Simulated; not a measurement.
# Fe2Se2, LDA +U: a self-consistent calculation at fixed positions

Program: an electronic-structure code (development build), plane waves with its own PAW datasets. The cell is a known structure type with other elements put in, at an estimated volume. It was generated, and needn't be a real material.

## Input

Lengths are in Å, energies in eV and positions fractional. Keys for the starting density, mixing and convergence are left out.

```yaml
crystal:
  lattice:
    - [2.71890507, 2.71890507, 0.0]
    - [-2.71890507, 2.71890507, 0.0]
    - [0.0, 0.0, 5.43781015]
  atoms:
    - { symbol: Fe, position: [0.0, 0.0, 0.0], spin: 4.0 }
    - { symbol: Fe, position: [0.5, 0.5, 0.5], spin: 4.0 }
    - { symbol: Se, position: [0.0, 0.0, 0.5] }
    - { symbol: Se, position: [0.5, 0.5, 0.0] }
kpoints:
  mp_grid: { grid: [5, 5, 4], shift: [0.0, 0.0, 0.0] }
magnetization:
  spin_polarized: true
scf:
  occupations: { method: fermi_dirac, width: 0.0224 }
  lower_state_search: full
hamiltonian:
  pseudopotentials: { kind: paw }
  xc: lda
  hubbard:
    projectors: all-electron-ortho-atomic
    sites: [{ species: Fe, l: d, u_eff: 4.76 }]
basis:
  ecutwfc: 420
```

## Result

- Free energy: -19601.9230 eV per cell, -4900.4807 eV per atom (its zero depends on the PAW datasets)
- Energy extrapolated to zero smearing: -19601.9230 eV per cell
- Valence electrons: 64
- k-points at the start of the run: 51 (the crystal's symmetry wasn't imposed)
- Spin: collinear
- Total spin moment of the cell: about 0.0 μB

Electrons near each atom are the smooth valence density's integral over a sphere (radii in Å: Fe 1.40, Se 1.40). The spheres may overlap, only waves up to 11 Å⁻¹ are summed, and the values aren't ionic charges. The spin moments are the program's own, from other spheres that don't overlap.

| Atom | Electrons | Spin moment, μB |
|---|---|---|
| Fe 1 | 14.97 | -3.62 |
| Fe 2 | 14.97 | 3.62 |
| Se 3 | 15.11 | 0.04 |
| Se 4 | 15.11 | -0.04 |

Long-wave Fourier components of the smooth valence density, as the integral over the cell of the density times exp(-iG·r), in electrons:

| h k l | d, Å | Re | Im |
|---|---|---|---|
| 0 1 1 | 3.139 | 0.54 | 0.00 |
| 0 1 -1 | 3.139 | 0.70 | 0.00 |
| 1 0 1 | 3.139 | 0.62 | 0.00 |
| 1 0 -1 | 3.139 | 0.62 | 0.00 |
| 0 0 2 | 2.719 | 41.7 | 0.00 |
| 1 1 0 | 2.719 | 41.6 | 0.00 |
| 1 -1 0 | 2.719 | 41.6 | 0.00 |
| 1 1 1 | 2.432 | 0.02 | 0.00 |
| 1 1 -1 | 2.432 | -0.18 | 0.00 |
| 1 -1 1 | 2.432 | 0.18 | 0.00 |
| 1 -1 -1 | 2.432 | -0.02 | 0.00 |
| 1 0 2 | 2.220 | 0.15 | 0.00 |
| 1 0 -2 | 2.220 | -0.15 | 0.00 |
| 1 1 2 | 1.923 | 31.0 | 0.00 |

This state isn't known to be the ground state.
